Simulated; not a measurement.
# NSiH5, revPBE: a self-consistent calculation at fixed positions

Program: an electronic-structure code (development build), plane waves with its own PAW datasets. The system is an isolated atom, molecule or cluster in a periodic box.

## Input

Lengths are in Å, energies in eV and positions fractional. Keys for the starting density, mixing and convergence are left out.

```yaml
crystal:
  lattice:
    - [15.032483, 0.0, 0.0]
    - [0.0, 14.450196, 0.0]
    - [0.0, 0.0, 14.350046]
  atoms:
    - { symbol: "N", position: [0.559866622, 0.530795802, 0.444922713] }
    - { symbol: Si, position: [0.464012463, 0.494905738, 0.505123856] }
    - { symbol: H, position: [0.608602999, 0.54179252, 0.489151852] }
    - { symbol: H, position: [0.550810919, 0.592831215, 0.410010455] }
    - { symbol: H, position: [0.391397001, 0.500207741, 0.451903381] }
    - { symbol: H, position: [0.453388547, 0.559941406, 0.589989545] }
    - { symbol: H, position: [0.478599288, 0.407168785, 0.546928624] }
kpoints:
  mp_grid: { grid: [1, 1, 1], shift: [0.0, 0.0, 0.0] }
magnetization:
  spin_polarized: false
scf:
  occupations: { method: gaussian, width: 0.0104 }
  lower_state_search: "off"
hamiltonian:
  pseudopotentials: { kind: paw }
  xc: revpbe
basis:
  ecutwfc: 420
```

## Result

- Free energy: -1103.8366 eV per cell, -157.6909 eV per atom (its zero depends on the PAW datasets)
- Energy extrapolated to zero smearing: -1103.8366 eV per cell
- Valence electrons: 14
- k-points at the start of the run: 1
- Spin: not polarised

Electrons near each atom are the smooth valence density's integral over a sphere (radii in Å: N 1.02, Si 1.40, H 0.66). The spheres may overlap, only waves up to 11 Å⁻¹ are summed, and the values aren't ionic charges.

| Atom | Electrons |
|---|---|
| N 1 | 5.40 |
| Si 2 | 4.53 |
| H 3 | 1.03 |
| H 4 | 0.93 |
| H 5 | 0.83 |
| H 6 | 0.71 |
| H 7 | 0.77 |

Long-wave Fourier components of the smooth valence density, as its integral over the cell times exp(-iG·r), in electrons:

| h k l | d, Å | Re | Im |
|---|---|---|---|
| 1 0 0 | 15.033 | -12.7 | 0.84 |
| 0 1 0 | 14.450 | -13.1 | 1.37 |
| 0 0 1 | 14.350 | -12.9 | -1.61 |
| 1 1 0 | 10.418 | 11.2 | -2.01 |
| 1 -1 0 | 10.418 | 12.4 | 0.41 |
| 1 0 1 | 10.380 | 12.5 | 0.61 |
| 1 0 -1 | 10.380 | 10.7 | -2.14 |
| 0 1 1 | 10.182 | 12.6 | 0.39 |
| 0 1 -1 | 10.182 | 11.6 | -2.77 |
| 1 1 1 | 8.430 | -11.6 | 0.66 |
| 1 1 -1 | 8.430 | -9.02 | 2.89 |
| 1 -1 1 | 8.430 | -11.8 | -1.90 |
| 1 -1 -1 | 8.430 | -11.1 | 1.28 |
| 2 0 0 | 7.516 | 9.20 | -1.55 |

This state isn't known to be the ground state.
